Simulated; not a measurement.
# Se2TbRb, a composed functional: a self-consistent calculation at fixed positions

Program: an electronic-structure code (development build), plane waves with its own PAW datasets. The cell is a crystal's, with a point defect. It was generated, and needn't be a real material.

## Input

Lengths are in Å, energies in eV and positions fractional. Keys for the starting density, mixing and convergence are left out.

```yaml
crystal:
  lattice:
    - [2.052013, 3.725525, 0.0832]
    - [-2.10422, 3.755667, 0.046779]
    - [0.08539, -2.353646, 7.829363]
  atoms:
    - { symbol: Se, position: [0.225417, 0.222424, 0.688095] }
    - { symbol: Tb, position: [0.757606, 0.805189, 0.311622] }
    - { symbol: Se, position: [0.491204, 0.526211, 0.504568] }
    - { symbol: Rb, position: [0.017332, 0.99686, 0.007086] }
kpoints:
  mp_grid: { grid: [5, 5, 3], shift: [0.5, 0.5, 0.0] }
magnetization:
  spin_polarized: false
scf:
  occupations: { method: fermi_dirac }
  lower_state_search: "off"
hamiltonian:
  pseudopotentials: { kind: paw }
  xc: { exchange: { slater: 0.54, rpw86: 0.46 }, correlation: pbesol }
basis:
  ecutwfc: 420
```

## Result

- Free energy: -23891.8288 eV per cell, -5972.9572 eV per atom (its zero depends on the PAW datasets)
- Energy extrapolated to zero smearing: -23891.3724 eV per cell
- Valence electrons: 60
- k-points at the start of the run: 38
- Spin: not polarised

Electrons near each atom are the smooth valence density's integral over a sphere (radii in Å: Se 1.40, Tb 1.40, Rb 1.40). The spheres may overlap, only waves up to 11 Å⁻¹ are summed, and the values aren't ionic charges.

| Atom | Electrons |
|---|---|
| Se 1 | 14.82 |
| Tb 2 | 16.91 |
| Se 3 | 14.98 |
| Rb 4 | 7.46 |

Long-wave Fourier components of the smooth valence density, as the integral over the cell of the density times exp(-iG·r), in electrons:

| h k l | d, Å | Re | Im |
|---|---|---|---|
| 0 0 1 | 7.868 | -19.5 | -1.97 |
| 0 0 2 | 3.934 | -1.02 | -0.13 |
| 1 1 -1 | 3.672 | -6.41 | -0.30 |
| 0 1 0 | 3.613 | -0.34 | 2.46 |
| 1 1 0 | 3.601 | -6.53 | -0.49 |
| 1 0 0 | 3.586 | -4.59 | -0.08 |
| 0 1 -1 | 3.490 | -7.86 | 0.58 |
| 1 0 -1 | 3.421 | -6.94 | -0.96 |
| 1 0 1 | 3.125 | 35.9 | 0.38 |
| 0 1 1 | 3.110 | 33.6 | -4.27 |
| 1 1 -2 | 3.109 | 36.5 | -1.01 |
| 1 1 1 | 2.983 | 8.63 | 0.96 |
| 0 1 -2 | 2.888 | 4.11 | -0.01 |
| 1 0 -2 | 2.824 | 6.94 | -1.07 |

This state isn't known to be the ground state. Spin polarisation was switched off, and a magnetic state may lie much lower.
